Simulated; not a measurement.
# P3Mg2Si2, r2SCAN: a self-consistent calculation at fixed positions

Program: an electronic-structure code (development build), plane waves with its own PAW datasets. The cell is a crystal's, with a point defect. It was generated, and needn't be a real material.

## Input

Lengths are in Å, energies in eV and positions fractional. Keys for the starting density, mixing and convergence are left out.

```yaml
crystal:
  lattice:
    - [-0.001365, 5.835811, -0.000857]
    - [5.841368, -0.001365, 0.001453]
    - [2.918719, 2.917979, -5.149018]
  atoms:
    - { symbol: P, position: [0.379851, 0.405997, 0.742403] }
    - { symbol: P, position: [0.872211, 0.818959, 0.7579] }
    - { symbol: P, position: [0.15702, 0.60137, 0.242328] }
    - { symbol: Mg, position: [0.492532, 0.505386, 0.996071] }
    - { symbol: Mg, position: [0.239794, 0.730598, 0.50719] }
    - { symbol: Si, position: [0.986401, 0.022421, 0.995024] }
    - { symbol: Si, position: [0.758895, 0.258366, 0.498948] }
kpoints:
  mp_grid: { grid: [4, 4, 4], shift: [0.0, 0.0, 0.0] }
magnetization:
  spin_polarized: false
scf:
  occupations: { method: fermi_dirac }
  lower_state_search: "off"
hamiltonian:
  pseudopotentials: { kind: paw }
  xc: r2scan
basis:
  ecutwfc: 500
```

## Result

- Free energy: -7405.8972 eV per cell, -1057.9853 eV per atom (its zero depends on the PAW datasets)
- Energy extrapolated to zero smearing: -7405.8472 eV per cell
- Valence electrons: 43
- k-points at the start of the run: 36
- Spin: not polarised

Electrons near each atom are the smooth valence density's integral over a sphere (radii in Å: P 1.39, Mg 1.40, Si 1.40). The spheres may overlap, only waves up to 11 Å⁻¹ are summed, and the values aren't ionic charges.

| Atom | Electrons |
|---|---|
| P 1 | 4.58 |
| P 2 | 4.52 |
| P 3 | 4.59 |
| Mg 4 | 9.46 |
| Mg 5 | 9.29 |
| Si 6 | 2.79 |
| Si 7 | 2.90 |

Long-wave Fourier components of the smooth valence density, as its integral over the cell times exp(-iG·r), in electrons:

| h k l | d, Å | Re | Im |
|---|---|---|---|
| 0 0 1 | 5.149 | 0.19 | 4.25 |
| 0 1 0 | 5.082 | -11.6 | 9.39 |
| 0 1 1 | 5.080 | -4.34 | -4.40 |
| 1 0 1 | 5.078 | -9.04 | 3.62 |
| 1 0 0 | 5.077 | -3.40 | -9.02 |
| 1 -1 0 | 4.130 | 2.95 | 2.27 |
| 1 1 1 | 4.128 | -2.68 | -1.28 |
| 1 -1 1 | 3.222 | 18.0 | 6.53 |
| 1 1 0 | 3.221 | 16.8 | 7.65 |
| 1 -1 -1 | 3.221 | 15.5 | -5.40 |
| 1 1 2 | 3.220 | 17.1 | -5.07 |
| 0 1 -1 | 2.960 | -5.18 | -6.23 |
| 1 0 2 | 2.959 | -7.68 | -5.30 |
| 0 1 2 | 2.959 | -4.35 | 4.53 |

This state isn't known to be the ground state.
